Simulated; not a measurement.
# Si2Mo2PrC, a composed functional: a self-consistent calculation at fixed positions

Program: an electronic-structure code (development build), plane waves with its own PAW datasets. The cell matches entry 8102954 of the Crystallography Open Database, at 1.035 times its volume per atom.

## Input

Lengths are in Å, energies in eV and positions fractional. Keys for the starting density, mixing and convergence are left out.

```yaml
crystal:
  lattice:
    - [4.262244, 0.0, 0.0]
    - [0.0, 4.262244, 0.0]
    - [0.0, 0.0, 5.471359]
  atoms:
    - { symbol: Si, position: [0.5, 0.5, 0.2788] }
    - { symbol: Si, position: [0.5, 0.5, 0.7212] }
    - { symbol: Mo, position: [0.0, 0.5, 0.0], spin: 2.0 }
    - { symbol: Mo, position: [0.5, 0.0, 0.0], spin: -2.0 }
    - { symbol: Pr, position: [0.0, 0.0, 0.5], spin: 2.0 }
    - { symbol: C, position: [0.0, 0.0, 0.0] }
kpoints:
  mp_grid: { grid: [4, 4, 4], shift: [0, 0, 0] }
magnetization:
  spin_polarized: true
scf:
  occupations: { method: fermi_dirac }
hamiltonian:
  pseudopotentials: { kind: paw }
  xc:
    exchange: pbe
    correlation: pbe
    exx: { coeff: 0.477, omega: 0.135 }
basis:
  ecutwfc: 420
```

## Result

- Free energy: -18388.2483 eV per cell, -3064.7080 eV per atom (its zero depends on the PAW datasets)
- Energy extrapolated to zero smearing: -18388.2376 eV per cell
- Valence electrons: 53
- k-points at the start of the run: 27
- Spin: collinear
- Total spin moment of the cell: about 2.0 μB

Electrons near each atom are the smooth valence density's integral over a sphere (radii in Å: Si 1.40, Mo 1.40, Pr 1.40, C 1.06). The spheres may overlap, only waves up to 11 Å⁻¹ are summed, and the values aren't ionic charges. The spin moments are the program's own, from other spheres that don't overlap.

| Atom | Electrons | Spin moment, μB |
|---|---|---|
| Si 1 | 3.59 | -0.01 |
| Si 2 | 3.59 | -0.01 |
| Mo 3 | 12.85 | -0.01 |
| Mo 4 | 12.85 | -0.01 |
| Pr 5 | 10.30 | 1.98 |
| C 6 | 3.94 | -0.01 |

Long-wave Fourier components of the smooth valence density, as its integral over the cell times exp(-iG·r), in electrons:

| h k l | d, Å | Re | Im |
|---|---|---|---|
| 0 0 1 | 5.471 | 15.7 | 0.00 |
| 0 1 0 | 4.262 | 6.91 | 0.00 |
| 1 0 0 | 4.262 | 6.90 | 0.00 |
| 0 1 1 | 3.362 | -3.31 | 0.00 |
| 0 1 -1 | 3.362 | -3.33 | 0.00 |
| 1 0 1 | 3.362 | -3.31 | 0.00 |
| 1 0 -1 | 3.362 | -3.31 | 0.00 |
| 1 1 0 | 3.014 | -5.32 | 0.00 |
| 1 -1 0 | 3.014 | -5.32 | 0.00 |
| 0 0 2 | 2.736 | 19.1 | 0.00 |
| 1 1 1 | 2.640 | -15.9 | 0.00 |
| 1 1 -1 | 2.640 | -15.9 | 0.00 |
| 1 -1 1 | 2.640 | -15.9 | 0.00 |
| 1 -1 -1 | 2.640 | -15.9 | 0.00 |

A later search on this cell and these settings reached a lower state, so the state above isn't the ground state. An open f shell has many self-consistent states, and a run often ends in a higher one.
